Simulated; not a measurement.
# F6PdZn, r2SCAN +U with spin-orbit coupling: a self-consistent calculation at fixed positions

Program: an electronic-structure code (development build), plane waves with its own PAW datasets. The cell is strained, with displaced atoms. It was generated, and needn't be a real material.

## Input

Lengths are in Å, energies in eV and positions fractional. Keys for the starting density, mixing and convergence are left out.

```yaml
crystal:
  lattice:
    - [2.452505, 4.251166, 0.073175]
    - [-2.497333, 4.277048, 0.01297]
    - [0.070445, -2.796887, 4.667769]
  atoms:
    - { symbol: F, position: [0.19624, 0.613248, 0.739351] }
    - { symbol: F, position: [0.920813, 0.254315, 0.816008] }
    - { symbol: F, position: [0.58293, 0.945605, 0.780896] }
    - { symbol: F, position: [0.695593, 0.384749, 0.201202] }
    - { symbol: F, position: [0.030991, 0.752824, 0.221797] }
    - { symbol: F, position: [0.356117, 0.119455, 0.209795] }
    - { symbol: Pd, position: [0.015247, 0.013634, 0.010793], spin: 1, spin_axis: [0.01294, -0.51394, 0.85773] }
    - { symbol: Zn, position: [0.485664, 0.533667, 0.532462] }
kpoints:
  mp_grid: { grid: [5, 5, 4], shift: [0.5, 0.0, 0.5] }
magnetization:
  noncollinear: true
  spin_orbit: true
scf:
  occupations: { method: fermi_dirac, width: 0.0361 }
hamiltonian:
  pseudopotentials: { kind: paw_fr }
  xc: r2scan
  hubbard:
    projectors: all-electron-ortho-atomic
    sites: [{ species: Pd, l: d, u: 2.57, j: 0.97 }]
basis:
  ecutwfc: 500
```

## Result

- Free energy: -15154.9925 eV per cell, -1894.3741 eV per atom (its zero depends on the PAW datasets)
- Energy extrapolated to zero smearing: -15154.9925 eV per cell
- Valence electrons: 72
- k-points at the start of the run: 100
- Spin: spinor wavefunctions, with every site's spin moment under 0.01 μB

Electrons near each atom are the smooth valence density's integral over a sphere (radii in Å: F 0.96, Pd 1.40, Zn 1.40). The spheres may overlap, only waves up to 11 Å⁻¹ are summed, and the values aren't ionic charges.

| Atom | Electrons |
|---|---|
| F 1 | 6.74 |
| F 2 | 6.85 |
| F 3 | 6.69 |
| F 4 | 6.71 |
| F 5 | 6.67 |
| F 6 | 6.81 |
| Pd 7 | 18.61 |
| Zn 8 | 11.08 |

Eigenvalues of the Hubbard occupation matrices (spin and orbital together):

- Pd 7 4d: 0.47 0.47 0.47 0.47 0.98 0.98 0.98 0.98 0.98 0.98

Long-wave Fourier components of the smooth valence density, as its integral over the cell times exp(-iG·r), in electrons:

| h k l | d, Å | Re | Im |
|---|---|---|---|
| 0 0 1 | 4.695 | 12.7 | 0.91 |
| 1 0 0 | 4.113 | 6.40 | -2.18 |
| 0 1 0 | 4.100 | 5.29 | -1.28 |
| 1 1 -1 | 4.058 | 3.74 | -3.02 |
| 0 1 -1 | 3.688 | 25.2 | -4.58 |
| 1 1 0 | 3.680 | 21.2 | -0.02 |
| 1 0 -1 | 3.596 | 21.9 | 3.33 |
| 1 0 1 | 2.756 | 18.5 | 0.63 |
| 0 1 1 | 2.710 | 16.5 | -7.10 |
| 1 1 -2 | 2.688 | 15.2 | -1.77 |
| 1 2 -1 | 2.476 | 3.61 | -3.21 |
| 1 -1 0 | 2.474 | 4.82 | -1.63 |
| 2 1 -1 | 2.453 | 1.19 | -6.19 |
| 1 1 1 | 2.372 | 2.27 | -3.00 |

This state isn't known to be the ground state.
